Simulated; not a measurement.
# PCH3, a composed functional: a self-consistent calculation at fixed positions

Program: an electronic-structure code (development build), plane waves with its own PAW datasets. The system is an isolated atom, molecule or cluster in a periodic box.

## Input

Lengths are in Å, energies in eV and positions fractional. Keys for the starting density, mixing and convergence are left out.

```yaml
crystal:
  lattice:
    - [10.231802, 0.0, 0.0]
    - [0.0, 10.765609, 0.0]
    - [0.0, 0.0, 11.38416]
  atoms:
    - { symbol: P, position: [0.414537548, 0.598906922, 0.503785303], spin: 1.0 }
    - { symbol: C, position: [0.48445056, 0.491706315, 0.4007945], spin: 1.0 }
    - { symbol: H, position: [0.447198778, 0.538637573, 0.604577845] }
    - { symbol: H, position: [0.585462452, 0.50613145, 0.395422155] }
    - { symbol: H, position: [0.465682003, 0.401093078, 0.430755686] }
kpoints:
  mp_grid: { grid: [1, 1, 1], shift: [0, 0, 0] }
magnetization:
  spin_polarized: true
scf:
  occupations: { method: gaussian, width: 0.0214 }
hamiltonian:
  pseudopotentials: { kind: paw }
  xc:
    exchange: pbe
    correlation: pbe
    exx: { coeff: 0.189, omega: 0.182 }
basis:
  ecutwfc: 420
```

## Result

- Free energy: -1051.5090 eV per cell, -210.3018 eV per atom (its zero depends on the PAW datasets)
- Valence electrons: 12
- k-points at the start of the run: 1
- Spin: collinear
- Total spin moment of the cell: about 0.0 μB

Electrons near each atom are the smooth valence density's integral over a sphere (radii in Å: P 1.39, C 1.06, H 0.66). The spheres may overlap, only waves up to 11 Å⁻¹ are summed, and the values aren't ionic charges. The spin moments are the program's own, from other spheres that don't overlap.

| Atom | Electrons | Spin moment, μB |
|---|---|---|
| P 1 | 4.84 | -0.07 |
| C 2 | 4.25 | 0.15 |
| H 3 | 0.79 | 0.04 |
| H 4 | 0.91 | -0.01 |
| H 5 | 0.92 | -0.01 |

Long-wave Fourier components of the smooth valence density, as its integral over the cell times exp(-iG·r), in electrons:

| h k l | d, Å | Re | Im |
|---|---|---|---|
| 0 0 1 | 11.384 | -10.2 | -2.58 |
| 0 1 0 | 10.766 | -10.2 | 2.27 |
| 1 0 0 | 10.232 | -10.4 | -2.80 |
| 0 1 1 | 7.822 | 8.04 | 0.29 |
| 0 1 -1 | 7.822 | 9.06 | -4.57 |
| 1 0 1 | 7.610 | 8.94 | 4.97 |
| 1 0 -1 | 7.610 | 8.54 | 0.14 |
| 1 1 0 | 7.417 | 10.1 | 0.44 |
| 1 -1 0 | 7.417 | 7.68 | 3.79 |
| 1 1 1 | 6.214 | -8.31 | -2.49 |
| 1 1 -1 | 6.214 | -8.86 | 1.80 |
| 1 -1 1 | 6.214 | -6.95 | -5.91 |
| 1 -1 -1 | 6.214 | -5.61 | -1.10 |
| 0 0 2 | 5.692 | 5.84 | 3.73 |

This state isn't known to be the ground state.
